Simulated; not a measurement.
# O8Zn2Ag4Ge2, a composed functional: a self-consistent calculation at fixed positions

Program: an electronic-structure code (development build), plane waves with its own PAW datasets. The cell is strained, with displaced atoms. It was generated, and needn't be a real material.

## Input

Lengths are in Å, energies in eV and positions fractional. Keys for the starting density, mixing and convergence are left out.

```yaml
crystal:
  lattice:
    - [7.234605, 0.002579, -3.3e-05]
    - [0.00203, 5.69385, -0.000748]
    - [0.023946, -0.000725, 5.585004]
  atoms:
    - { symbol: O, position: [0.282164, 0.767948, 0.350175] }
    - { symbol: O, position: [0.767148, 0.228062, 0.853258] }
    - { symbol: Zn, position: [0.000627, 0.192582, 0.994526] }
    - { symbol: Zn, position: [0.517869, 0.822391, 0.502044] }
    - { symbol: O, position: [0.731898, 0.65969, 0.433882] }
    - { symbol: O, position: [0.259562, 0.351799, 0.939271] }
    - { symbol: O, position: [0.534866, 0.128366, 0.40976] }
    - { symbol: O, position: [0.031107, 0.901243, 0.89101] }
    - { symbol: Ag, position: [0.744102, 0.709144, 0.005598] }
    - { symbol: Ag, position: [0.251818, 0.285422, 0.507213] }
    - { symbol: Ge, position: [0.253396, 0.682137, 0.010285] }
    - { symbol: Ge, position: [0.765003, 0.315905, 0.491686] }
    - { symbol: O, position: [0.921984, 0.167696, 0.339312] }
    - { symbol: O, position: [0.443122, 0.835011, 0.83794] }
    - { symbol: Ag, position: [0.504093, 0.193133, 0.999956] }
    - { symbol: Ag, position: [0.005592, 0.795744, 0.514139] }
kpoints:
  mp_grid: { grid: [3, 3, 3], shift: [0.5, 0.5, 0.0] }
magnetization:
  spin_polarized: false
scf:
  occupations: { method: fermi_dirac }
  lower_state_search: "off"
hamiltonian:
  pseudopotentials: { kind: paw }
  xc: { exchange: pbe, correlation: lda }
basis:
  ecutwfc: 420
```

## Result

- Free energy: -50536.1021 eV per cell, -3158.5064 eV per atom (its zero depends on the PAW datasets)
- Energy extrapolated to zero smearing: -50536.0735 eV per cell
- Valence electrons: 176
- k-points at the start of the run: 14
- Spin: not polarised

Electrons near each atom are the smooth valence density's integral over a sphere (radii in Å: O 0.95, Zn 1.40, Ag 1.40, Ge 1.40). The spheres may overlap, only waves up to 11 Å⁻¹ are summed, and the values aren't ionic charges.

| Atom | Electrons |
|---|---|
| O 1 | 5.64 |
| O 2 | 5.65 |
| Zn 3 | 12.13 |
| Zn 4 | 12.33 |
| O 5 | 5.67 |
| O 6 | 5.66 |
| O 7 | 5.68 |
| O 8 | 5.67 |
| Ag 9 | 17.86 |
| Ag 10 | 17.86 |
| Ge 11 | 13.25 |
| Ge 12 | 13.81 |
| O 13 | 5.82 |
| O 14 | 5.67 |
| Ag 15 | 18.24 |
| Ag 16 | 18.10 |

Long-wave Fourier components of the smooth valence density, as the integral over the cell of the density times exp(-iG·r), in electrons:

| h k l | d, Å | Re | Im |
|---|---|---|---|
| 1 0 0 | 7.234 | -1.71 | 1.85 |
| 0 1 0 | 5.694 | 10.3 | -0.76 |
| 0 0 1 | 5.585 | -0.23 | 1.08 |
| 1 1 0 | 4.476 | -3.87 | 7.22 |
| 1 -1 0 | 4.473 | 1.73 | -5.62 |
| 1 0 1 | 4.430 | -6.68 | 1.74 |
| 1 0 -1 | 4.412 | -10.2 | -0.02 |
| 0 1 -1 | 3.988 | -0.62 | -2.60 |
| 0 1 1 | 3.987 | -0.18 | 1.22 |
| 2 0 0 | 3.617 | -6.06 | 3.68 |
| 1 1 1 | 3.497 | 0.99 | 3.89 |
| 1 -1 1 | 3.496 | 2.40 | 8.01 |
| 1 1 -1 | 3.489 | 4.84 | 4.98 |
| 1 -1 -1 | 3.486 | 1.24 | 3.04 |

This state isn't known to be the ground state.
